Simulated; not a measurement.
# Nb4O12K4, PBE +U: a self-consistent calculation at fixed positions

Program: an electronic-structure code (development build), plane waves with its own PAW datasets. The cell is a crystal's, with a point defect. It was generated, and needn't be a real material.

## Input

Lengths are in Å, energies in eV and positions fractional. Keys for the starting density, mixing and convergence are left out.

```yaml
crystal:
  lattice:
    - [4.02096315, 4.02096315, 0.0]
    - [-4.02096315, 4.02096315, 0.0]
    - [0.0, 0.0, 8.04192629]
  atoms:
    - { symbol: Nb, position: [0.0, 0.0, 0.0], spin: 1.0 }
    - { symbol: Nb, position: [0.0, 0.0, 0.5] }
    - { symbol: Nb, position: [0.5, 0.5, 0.0] }
    - { symbol: Nb, position: [0.5, 0.5, 0.5] }
    - { symbol: O, position: [0.261330953, 0.738669047, 0.0] }
    - { symbol: O, position: [0.25, 0.75, 0.5] }
    - { symbol: O, position: [0.738669047, 0.261330953, 0.0] }
    - { symbol: O, position: [0.75, 0.25, 0.5] }
    - { symbol: O, position: [0.261330953, 0.261330953, 0.0] }
    - { symbol: O, position: [0.25, 0.25, 0.5] }
    - { symbol: O, position: [0.738669047, 0.738669047, 0.0] }
    - { symbol: O, position: [0.75, 0.75, 0.5] }
    - { symbol: O, position: [0.0, 0.0, 0.261330953] }
    - { symbol: O, position: [0.0, 0.0, 0.738669047] }
    - { symbol: O, position: [0.5, 0.5, 0.25] }
    - { symbol: O, position: [0.5, 0.5, 0.75] }
    - { symbol: K, position: [0.5, 0.0, 0.25] }
    - { symbol: K, position: [0.5, 0.0, 0.75] }
    - { symbol: K, position: [0.0, 0.5, 0.25] }
    - { symbol: K, position: [0.0, 0.5, 0.75] }
kpoints:
  mp_grid: { grid: [3, 3, 3], shift: [0.0, 0.0, 0.0] }
magnetization:
  spin_polarized: true
scf:
  occupations: { method: fermi_dirac }
hamiltonian:
  pseudopotentials: { kind: paw }
  xc: pbe
  hubbard:
    projectors: all-electron-ortho-atomic
    sites: [{ species: Nb, l: d, u_eff: 4.37 }]
basis:
  ecutwfc: 420
total_charge: -1
```

## Result

- Free energy: -31160.4773 eV per cell, -1558.0239 eV per atom (its zero depends on the PAW datasets)
- Energy extrapolated to zero smearing: -31160.4727 eV per cell
- Valence electrons: 161
- k-points at the start of the run: 14 (the crystal's symmetry wasn't imposed)
- Spin: collinear
- Total spin moment of the cell: about 1.0 μB

Electrons near each atom are the smooth valence density's integral over a sphere (radii in Å: Nb 1.40, O 0.95, K 1.40). The spheres may overlap, only waves up to 11 Å⁻¹ are summed, and the values aren't ionic charges. The spin moments are the program's own, from other spheres that don't overlap.

| Atom | Electrons | Spin moment, μB |
|---|---|---|
| Nb 1 | 11.42 | 0.49 |
| Nb 2 | 12.08 | 0.04 |
| Nb 3 | 12.34 | 0.03 |
| Nb 4 | 11.81 | 0.02 |
| O 5 | 5.80 | -0.01 |
| O 6 | 5.78 | 0.00 |
| O 7 | 5.80 | -0.01 |
| O 8 | 5.78 | 0.00 |
| O 9 | 5.80 | -0.01 |
| O 10 | 5.78 | 0.00 |
| O 11 | 5.80 | -0.01 |
| O 12 | 5.78 | 0.00 |
| O 13 | 5.79 | -0.01 |
| O 14 | 5.79 | -0.01 |
| O 15 | 5.79 | -0.01 |
| O 16 | 5.79 | -0.01 |
| K 17 | 7.95 | 0.00 |
| K 18 | 7.95 | 0.00 |
| K 19 | 7.94 | 0.00 |
| K 20 | 7.94 | 0.00 |

Long-wave Fourier components of the smooth valence density, as its integral over the cell times exp(-iG·r), in electrons:

| h k l | d, Å | Re | Im |
|---|---|---|---|
| 0 0 1 | 8.042 | -0.79 | 0.00 |
| 0 1 0 | 5.686 | -1.62 | 0.00 |
| 1 0 0 | 5.686 | -1.57 | 0.00 |
| 0 1 1 | 4.643 | -2.34 | 0.00 |
| 0 1 -1 | 4.643 | -2.34 | 0.00 |
| 1 0 1 | 4.643 | -2.31 | 0.00 |
| 1 0 -1 | 4.643 | -2.31 | 0.00 |
| 1 1 0 | 4.021 | 29.8 | 0.00 |
| 1 -1 0 | 4.021 | 29.8 | 0.00 |
| 0 0 2 | 4.021 | 29.7 | 0.00 |
| 1 1 1 | 3.596 | -0.55 | 0.00 |
| 1 1 -1 | 3.596 | -0.55 | 0.00 |
| 1 -1 1 | 3.596 | -0.55 | 0.00 |
| 1 -1 -1 | 3.596 | -0.55 | 0.00 |

This state isn't known to be the ground state.
